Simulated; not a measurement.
# I5Cs2Sn, a composed functional: a self-consistent calculation at fixed positions

Program: an electronic-structure code (development build), plane waves with its own PAW datasets. The cell is a crystal's, with a point defect. It was generated, and needn't be a real material.

## Input

Lengths are in Å, energies in eV and positions fractional. Keys for the starting density, mixing and convergence are left out.

```yaml
crystal:
  lattice:
    - [0.053765, 5.762291, 5.904544]
    - [5.902725, 0.029297, 5.929011]
    - [5.899245, 5.783279, 0.032777]
  atoms:
    - { symbol: I, position: [0.789166, 0.257048, 0.193024] }
    - { symbol: I, position: [0.259717, 0.766309, 0.751067] }
    - { symbol: I, position: [0.748821, 0.267219, 0.784584] }
    - { symbol: I, position: [0.227232, 0.291309, 0.776843] }
    - { symbol: I, position: [0.770169, 0.730817, 0.260439] }
    - { symbol: Cs, position: [0.205739, 0.282881, 0.242561] }
    - { symbol: Cs, position: [0.713999, 0.75771, 0.725431] }
    - { symbol: Sn, position: [0.058799, 0.991883, 0.966688] }
kpoints:
  mp_grid: { grid: [3, 3, 3], shift: [0.5, 0.5, 0.5] }
magnetization:
  spin_polarized: false
scf:
  occupations: { method: fermi_dirac, width: 0.0226 }
  lower_state_search: "off"
hamiltonian:
  pseudopotentials: { kind: paw }
  xc: { exchange: r2scan, correlation: pbe }
basis:
  ecutwfc: 500
```

## Result

- Free energy: -55054.7312 eV per cell, -6881.8414 eV per atom (its zero depends on the PAW datasets)
- Energy extrapolated to zero smearing: -55054.7260 eV per cell
- Valence electrons: 117
- k-points at the start of the run: 14
- Spin: not polarised

Electrons near each atom are the smooth valence density's integral over a sphere (radii in Å: I 1.40, Cs 1.40, Sn 1.40). The spheres may overlap, only waves up to 11 Å⁻¹ are summed, and the values aren't ionic charges.

| Atom | Electrons |
|---|---|
| I 1 | 15.13 |
| I 2 | 15.17 |
| I 3 | 15.13 |
| I 4 | 15.13 |
| I 5 | 15.10 |
| Cs 6 | 6.69 |
| Cs 7 | 6.69 |
| Sn 8 | 12.13 |

Long-wave Fourier components of the smooth valence density, as its integral over the cell times exp(-iG·r), in electrons:

| h k l | d, Å | Re | Im |
|---|---|---|---|
| 1 1 1 | 6.792 | 18.7 | 13.9 |
| 0 1 0 | 6.746 | 4.53 | -14.2 |
| 0 0 1 | 6.742 | 21.3 | 17.9 |
| 1 0 0 | 6.709 | 18.4 | 10.8 |
| 1 1 0 | 5.900 | 12.1 | -11.5 |
| 0 1 1 | 5.874 | 11.9 | -9.51 |
| 1 0 1 | 5.758 | 43.2 | -5.78 |
| 1 2 1 | 4.183 | -17.6 | 4.31 |
| 1 0 -1 | 4.143 | -17.6 | 3.57 |
| 1 1 2 | 4.130 | 8.04 | 0.29 |
| 2 1 1 | 4.124 | 5.09 | 2.83 |
| 0 1 -1 | 4.118 | 5.77 | -12.5 |
| 1 -1 0 | 4.094 | 4.20 | 1.81 |
| 2 2 1 | 3.562 | 16.7 | 5.00 |

This state isn't known to be the ground state.
